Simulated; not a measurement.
# LaPb3, PBE with spin-orbit coupling: a self-consistent calculation at fixed positions

Program: an electronic-structure code (development build), plane waves with its own PAW datasets. The cell is a known structure type with other elements put in, at an estimated volume. It was generated, and needn't be a real material.

## Input

Lengths are in Å, energies in eV and positions fractional. Keys for the starting density, mixing and convergence are left out.

```yaml
crystal:
  lattice:
    - [4.858729, 0.0, 0.0]
    - [0.0, 4.858729, 0.0]
    - [0.0, 0.0, 4.858729]
  atoms:
    - { symbol: La, position: [0.0, 0.0, 0.0] }
    - { symbol: Pb, position: [0.0, 0.5, 0.5] }
    - { symbol: Pb, position: [0.5, 0.0, 0.5] }
    - { symbol: Pb, position: [0.5, 0.5, 0.0] }
kpoints:
  mp_grid: { grid: [4, 4, 4], shift: [0.5, 0.5, 0.5] }
magnetization:
  noncollinear: true
  spin_orbit: true
scf:
  occupations: { method: fermi_dirac }
hamiltonian:
  pseudopotentials: { kind: paw_fr }
  xc: pbe
basis:
  ecutwfc: 420
```

## Result

- Free energy: -42092.5963 eV per cell, -10523.1491 eV per atom (its zero depends on the PAW datasets)
- Energy extrapolated to zero smearing: -42092.5409 eV per cell
- Valence electrons: 53
- k-points at the start of the run: 4
- Spin: spinor wavefunctions, with every site's spin moment under 0.01 μB

Electrons near each atom are the smooth valence density's integral over a sphere (radii in Å: La 1.40, Pb 1.40). The spheres may overlap, only waves up to 11 Å⁻¹ are summed, and the values aren't ionic charges.

| Atom | Electrons |
|---|---|
| La 1 | 8.24 |
| Pb 2 | 12.11 |
| Pb 3 | 12.11 |
| Pb 4 | 12.11 |

Long-wave Fourier components of the smooth valence density, as its integral over the cell times exp(-iG·r), in electrons:

| h k l | d, Å | Re | Im |
|---|---|---|---|
| 0 0 1 | 4.859 | -3.60 | 0.00 |
| 0 1 0 | 4.859 | -3.60 | 0.00 |
| 1 0 0 | 4.859 | -3.60 | 0.00 |
| 0 1 1 | 3.436 | -3.70 | 0.00 |
| 0 1 -1 | 3.436 | -3.70 | 0.00 |
| 1 0 1 | 3.436 | -3.70 | 0.00 |
| 1 0 -1 | 3.436 | -3.70 | 0.00 |
| 1 1 0 | 3.436 | -3.70 | 0.00 |
| 1 -1 0 | 3.436 | -3.70 | 0.00 |
| 1 1 1 | 2.805 | 24.3 | 0.00 |
| 1 1 -1 | 2.805 | 24.3 | 0.00 |
| 1 -1 1 | 2.805 | 24.3 | 0.00 |
| 1 -1 -1 | 2.805 | 24.3 | 0.00 |
| 0 0 2 | 2.429 | 19.9 | 0.00 |

This state isn't known to be the ground state.
